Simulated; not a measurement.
# S2PtRb2, PBE0: a self-consistent calculation at fixed positions

Program: an electronic-structure code (development build), plane waves with its own PAW datasets. The cell is strained, with displaced atoms. It was generated, and needn't be a real material.

## Input

Lengths are in Å, energies in eV and positions fractional. Keys for the starting density, mixing and convergence are left out.

```yaml
crystal:
  lattice:
    - [0.002603, 0.011078, 3.685045]
    - [5.002775, -3.728298, 1.834897]
    - [4.992268, 3.717655, -1.827839]
  atoms:
    - { symbol: S, position: [0.684581, 0.799484, 0.224526] }
    - { symbol: S, position: [0.276722, 0.195661, 0.811932] }
    - { symbol: Pt, position: [0.036236, 0.977839, 0.015097] }
    - { symbol: Rb, position: [0.511063, 0.678157, 0.668345] }
    - { symbol: Rb, position: [0.503235, 0.323624, 0.318137] }
kpoints:
  mp_grid: { grid: [4, 2, 2], shift: [0, 0, 0] }
magnetization:
  spin_polarized: false
scf:
  occupations: { method: methfessel_paxton, width: 0.0654 }
hamiltonian:
  pseudopotentials: { kind: paw }
  xc: pbe0
basis:
  ecutwfc: 420
```

## Result

The hybrid ran on the mesh above. Its free energy and density were then corrected to a 5×3×3 mesh, by adding the change that a PBE run showed between the two meshes.

- Free energy: -20871.9624 eV per cell, -4174.3925 eV per atom (its zero depends on the PAW datasets)
- Valence electrons: 48
- k-points at the start of the run: 12
- Spin: not polarised

Electrons near each atom are the smooth valence density's integral over a sphere (radii in Å: S 1.32, Pt 1.40, Rb 1.40). The spheres may overlap, only waves up to 11 Å⁻¹ are summed, and the values aren't ionic charges.

| Atom | Electrons |
|---|---|
| S 1 | 5.53 |
| S 2 | 5.42 |
| Pt 3 | 17.17 |
| Rb 4 | 7.47 |
| Rb 5 | 7.47 |

Long-wave Fourier components of the smooth valence density, as the integral over the cell of the density times exp(-iG·r), in electrons:

| h k l | d, Å | Re | Im |
|---|---|---|---|
| 0 1 0 | 5.983 | 12.5 | 2.26 |
| 0 0 1 | 5.971 | 11.9 | -2.06 |
| 0 1 1 | 4.997 | 16.1 | -0.53 |
| 0 1 -1 | 3.728 | 17.0 | 1.69 |
| 1 1 0 | 3.459 | 9.67 | -2.21 |
| 1 0 -1 | 3.456 | 10.3 | -3.64 |
| 1 0 0 | 3.312 | 0.51 | -2.44 |
| 1 1 -1 | 3.296 | 0.78 | 0.51 |
| 0 2 1 | 3.044 | 20.8 | 2.07 |
| 0 1 2 | 3.039 | 20.2 | -0.16 |
| 0 2 0 | 2.991 | 1.11 | 2.89 |
| 0 0 2 | 2.985 | 1.36 | -1.42 |
| 1 1 1 | 2.761 | 13.5 | -1.85 |
| 1 -1 -1 | 2.760 | 12.5 | -3.34 |

This state isn't known to be the ground state.
